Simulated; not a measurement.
# Cl4Ge2H8P2, r2SCAN: a self-consistent calculation at fixed positions

Program: an electronic-structure code (development build), plane waves with its own PAW datasets. The cell is a known structure type with other elements put in, then strained and with its atoms displaced. It was generated, and needn't be a real material.

## Input

Lengths are in Å, energies in eV and positions fractional. Keys for the starting density, mixing and convergence are left out.

```yaml
crystal:
  lattice:
    - [6.275344, 0.025585, -0.049233]
    - [-3.002553, 6.041719, -0.055561]
    - [-0.987566, -2.900106, 8.103759]
  atoms:
    - { symbol: Cl, position: [0.961873, 0.844829, 0.163153] }
    - { symbol: Cl, position: [0.02678, 0.152854, 0.848309] }
    - { symbol: Cl, position: [0.461709, 0.676394, 0.351332] }
    - { symbol: Cl, position: [0.525771, 0.317245, 0.669091] }
    - { symbol: Ge, position: [0.777431, 0.613543, 0.29431] }
    - { symbol: Ge, position: [0.241364, 0.382053, 0.699298] }
    - { symbol: H, position: [0.945564, 0.71125, 0.472171] }
    - { symbol: H, position: [0.037452, 0.25983, 0.533622] }
    - { symbol: P, position: [0.666567, 0.286798, 0.188912] }
    - { symbol: P, position: [0.347696, 0.716393, 0.81156] }
    - { symbol: H, position: [0.543435, 0.235534, 0.060128] }
    - { symbol: H, position: [0.456485, 0.747139, 0.938877] }
    - { symbol: H, position: [0.574503, 0.196296, 0.268564] }
    - { symbol: H, position: [0.390644, 0.795565, 0.73828] }
    - { symbol: H, position: [0.838108, 0.278413, 0.170186] }
    - { symbol: H, position: [0.162638, 0.723674, 0.83415] }
kpoints:
  mp_grid: { grid: [4, 3, 3], shift: [0.5, 0.5, 0.5] }
magnetization:
  spin_polarized: false
scf:
  occupations: { method: cold, width: 0.0161 }
  lower_state_search: "off"
hamiltonian:
  pseudopotentials: { kind: paw }
  xc: r2scan
basis:
  ecutwfc: 500
```

## Result

- Free energy: -14570.6995 eV per cell, -910.6687 eV per atom (its zero depends on the PAW datasets)
- Energy extrapolated to zero smearing: -14570.6994 eV per cell
- Valence electrons: 74
- k-points at the start of the run: 18
- Spin: not polarised

Electrons near each atom are the smooth valence density's integral over a sphere (radii in Å: Cl 1.28, Ge 1.40, H 0.66, P 1.39). The spheres may overlap, only waves up to 11 Å⁻¹ are summed, and the values aren't ionic charges.

| Atom | Electrons |
|---|---|
| Cl 1 | 6.25 |
| Cl 2 | 6.20 |
| Cl 3 | 6.21 |
| Cl 4 | 6.33 |
| Ge 5 | 13.83 |
| Ge 6 | 13.88 |
| H 7 | 0.67 |
| H 8 | 0.67 |
| P 9 | 6.56 |
| P 10 | 6.49 |
| H 11 | 1.00 |
| H 12 | 1.00 |
| H 13 | 1.04 |
| H 14 | 1.24 |
| H 15 | 1.00 |
| H 16 | 0.91 |

Long-wave Fourier components of the smooth valence density, as its integral over the cell times exp(-iG·r), in electrons:

| h k l | d, Å | Re | Im |
|---|---|---|---|
| 0 0 1 | 8.057 | -3.85 | 0.07 |
| 0 1 0 | 5.674 | -18.3 | -0.23 |
| 0 1 -1 | 5.662 | -11.2 | -0.77 |
| 1 -1 0 | 5.500 | 16.9 | -0.45 |
| 1 0 0 | 5.419 | -1.41 | -0.17 |
| 1 0 -1 | 5.199 | -23.2 | 2.94 |
| 1 -1 1 | 4.680 | -25.2 | 1.07 |
| 1 -1 -1 | 4.417 | 16.8 | -1.51 |
| 0 0 2 | 4.029 | -29.7 | 0.22 |
| 0 1 1 | 4.024 | 29.6 | 0.03 |
| 1 0 1 | 4.019 | 33.6 | -0.95 |
| 0 1 -2 | 4.012 | 28.6 | 0.12 |
| 1 0 -2 | 3.760 | 5.86 | -0.90 |
| 1 1 -1 | 3.433 | 16.3 | -1.26 |

This state isn't known to be the ground state.
